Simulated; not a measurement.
# Rh2O4, PBE: a self-consistent calculation at fixed positions

Program: an electronic-structure code (development build), plane waves with its own PAW datasets. The cell is a known structure type with other elements put in, then strained and with its atoms displaced. It was generated, and needn't be a real material.

## Input

Lengths are in Å, energies in eV and positions fractional. Keys for the starting density, mixing and convergence are left out.

```yaml
crystal:
  lattice:
    - [4.399587, -0.031294, 0.033971]
    - [-0.031294, 4.361491, 0.060085]
    - [0.023456, 0.041487, 3.138633]
  atoms:
    - { symbol: Rh, position: [0.027795, 0.003309, 0.964005] }
    - { symbol: Rh, position: [0.521608, 0.494709, 0.515799] }
    - { symbol: O, position: [0.298891, 0.292371, 0.969109] }
    - { symbol: O, position: [0.21133, 0.79265, 0.535328] }
    - { symbol: O, position: [0.688064, 0.672484, 0.024777] }
    - { symbol: O, position: [0.834308, 0.199525, 0.492157] }
kpoints:
  mp_grid: { grid: [4, 4, 6], shift: [0.0, 0.0, 0.0] }
magnetization:
  spin_polarized: false
scf:
  occupations: { method: fermi_dirac }
  lower_state_search: "off"
hamiltonian:
  pseudopotentials: { kind: paw }
  xc: pbe
basis:
  ecutwfc: 420
```

## Result

- Free energy: -15068.9267 eV per cell, -2511.4878 eV per atom (its zero depends on the PAW datasets)
- Energy extrapolated to zero smearing: -15068.8685 eV per cell
- Valence electrons: 58
- k-points at the start of the run: 52
- Spin: not polarised

Electrons near each atom are the smooth valence density's integral over a sphere (radii in Å: Rh 1.40, O 0.95). The spheres may overlap, only waves up to 11 Å⁻¹ are summed, and the values aren't ionic charges.

| Atom | Electrons |
|---|---|
| Rh 1 | 17.43 |
| Rh 2 | 17.34 |
| O 3 | 5.86 |
| O 4 | 5.77 |
| O 5 | 5.77 |
| O 6 | 5.75 |

Long-wave Fourier components of the smooth valence density, as its integral over the cell times exp(-iG·r), in electrons:

| h k l | d, Å | Re | Im |
|---|---|---|---|
| 1 0 0 | 4.399 | 0.26 | -1.20 |
| 0 1 0 | 4.360 | -0.80 | -1.04 |
| 0 0 1 | 3.138 | -0.30 | 4.46 |
| 1 -1 0 | 3.119 | 23.3 | -2.92 |
| 1 1 0 | 3.074 | 23.3 | -5.23 |
| 0 1 1 | 2.580 | 13.3 | 1.27 |
| 1 0 1 | 2.573 | 14.8 | -1.30 |
| 1 0 -1 | 2.536 | 9.54 | -3.69 |
| 0 1 -1 | 2.514 | 12.3 | -1.48 |
| 1 1 1 | 2.229 | -12.3 | 2.18 |
| 1 -1 -1 | 2.221 | 10.8 | -3.30 |
| 1 -1 1 | 2.203 | 12.4 | 0.80 |
| 2 0 0 | 2.199 | 4.77 | -3.73 |
| 0 2 0 | 2.180 | 4.80 | -1.15 |

This state isn't known to be the ground state.
